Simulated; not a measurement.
# CsZn3BrAs3, HSE06: a self-consistent calculation at fixed positions

Program: an electronic-structure code (development build), plane waves with its own PAW datasets. The cell is a crystal's, with a point defect. It was generated, and needn't be a real material.

## Input

Lengths are in Å, energies in eV and positions fractional. Keys for the starting density, mixing and convergence are left out.

```yaml
crystal:
  lattice:
    - [4.280996, -0.004963, -0.01082]
    - [-0.004963, 4.291495, -0.00628]
    - [-0.027372, -0.015886, 10.988811]
  atoms:
    - { symbol: Cs, position: [0.021436, 0.996877, 0.49724] }
    - { symbol: Zn, position: [0.005206, 0.473236, 0.149825] }
    - { symbol: Br, position: [0.49584, 0.003355, 0.155426] }
    - { symbol: Zn, position: [0.977803, 0.51764, 0.84219] }
    - { symbol: Zn, position: [0.476204, 0.988996, 0.844584] }
    - { symbol: As, position: [0.490047, 0.497779, 0.27768] }
    - { symbol: As, position: [0.483099, 0.492792, 0.714411] }
    - { symbol: As, position: [0.992102, 0.021629, 0.004603] }
kpoints:
  mp_grid: { grid: [3, 3, 1], shift: [0, 0, 0] }
magnetization:
  spin_polarized: false
scf:
  occupations: { method: fermi_dirac }
hamiltonian:
  pseudopotentials: { kind: paw }
  xc: hse06
basis:
  ecutwfc: 420
```

## Result

The hybrid ran on the mesh above. Its free energy and density were then corrected to a 4×4×2 mesh, by adding the change that a PBE run showed between the two meshes.

- Free energy: -32988.8747 eV per cell, -4123.6093 eV per atom (its zero depends on the PAW datasets)
- Valence electrons: 97
- k-points at the start of the run: 5
- Spin: not polarised

Electrons near each atom are the smooth valence density's integral over a sphere (radii in Å: Cs 1.40, Zn 1.40, Br 1.40, As 1.40). The spheres may overlap, only waves up to 11 Å⁻¹ are summed, and the values aren't ionic charges.

| Atom | Electrons |
|---|---|
| Cs 1 | 6.68 |
| Zn 2 | 11.22 |
| Br 3 | 6.23 |
| Zn 4 | 11.10 |
| Zn 5 | 11.15 |
| As 6 | 14.04 |
| As 7 | 14.10 |
| As 8 | 14.05 |

Long-wave Fourier components of the smooth valence density, as its integral over the cell times exp(-iG·r), in electrons:

| h k l | d, Å | Re | Im |
|---|---|---|---|
| 0 0 1 | 10.989 | 24.0 | 3.91 |
| 0 0 2 | 5.494 | -18.4 | 2.69 |
| 0 1 0 | 4.292 | -12.5 | -2.24 |
| 1 0 0 | 4.281 | -1.73 | -2.67 |
| 0 1 -1 | 4.001 | 11.2 | -5.42 |
| 1 0 -1 | 3.996 | 14.8 | 5.97 |
| 0 1 1 | 3.994 | 6.17 | 2.23 |
| 1 0 1 | 3.982 | 15.3 | -3.38 |
| 0 0 3 | 3.663 | -10.9 | -0.43 |
| 0 1 -2 | 3.387 | 39.2 | -6.85 |
| 1 0 -2 | 3.385 | 33.0 | 6.79 |
| 0 1 2 | 3.377 | 32.8 | 4.94 |
| 1 0 2 | 3.369 | 31.9 | -3.15 |
| 1 -1 0 | 3.034 | 5.44 | 1.29 |

This state isn't known to be the ground state.
